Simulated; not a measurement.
# O, r2SCAN: a self-consistent calculation at fixed positions

Program: an electronic-structure code (development build), plane waves with its own PAW datasets. The system is an isolated atom, molecule or cluster in a periodic box.

## Input

Lengths are in Å, energies in eV and positions fractional. Keys for the starting density, mixing and convergence are left out.

```yaml
crystal:
  lattice:
    - [11.596693, 0.0, 0.0]
    - [0.0, 11.056919, 0.0]
    - [0.0, 0.0, 9.373195]
  atoms:
    - { symbol: O, position: [0.633052, 0.773329, 0.311096] }
kpoints:
  mp_grid: { grid: [1, 1, 1], shift: [0.0, 0.0, 0.0] }
magnetization:
  spin_polarized: false
scf:
  occupations: { method: fermi_dirac }
  lower_state_search: "off"
hamiltonian:
  pseudopotentials: { kind: paw }
  xc: r2scan
basis:
  ecutwfc: 500
```

## Result

- Free energy: -560.6442 eV per cell, -560.6442 eV per atom (its zero depends on the PAW datasets)
- Energy extrapolated to zero smearing: -560.4533 eV per cell
- Valence electrons: 6
- k-points at the start of the run: 1
- Spin: not polarised

Electrons near each atom are the smooth valence density's integral over a sphere (radii in Å: O 0.95). The spheres may overlap, only waves up to 11 Å⁻¹ are summed, and the values aren't ionic charges.

| Atom | Electrons |
|---|---|
| O 1 | 5.02 |

Long-wave Fourier components of the smooth valence density, as its integral over the cell times exp(-iG·r), in electrons:

| h k l | d, Å | Re | Im |
|---|---|---|---|
| 1 0 0 | 11.597 | -3.92 | 4.34 |
| 0 1 0 | 11.057 | 0.85 | 5.77 |
| 0 0 1 | 9.373 | -2.16 | -5.35 |
| 1 1 0 | 8.002 | -4.73 | -3.15 |
| 1 -1 0 | 8.002 | 3.61 | 4.38 |
| 1 0 1 | 7.290 | 5.28 | 1.93 |
| 1 0 -1 | 7.290 | -2.45 | -5.06 |
| 0 1 1 | 7.150 | 4.84 | -2.84 |
| 0 1 -1 | 7.150 | -5.45 | -1.32 |
| 1 1 1 | 6.086 | -1.11 | 5.35 |
| 1 1 -1 | 6.086 | 4.51 | -3.08 |
| 1 -1 1 | 6.086 | 2.61 | -4.80 |
| 1 -1 -1 | 6.086 | -5.21 | 1.64 |
| 2 0 0 | 5.798 | -0.55 | -5.39 |

This state isn't known to be the ground state.
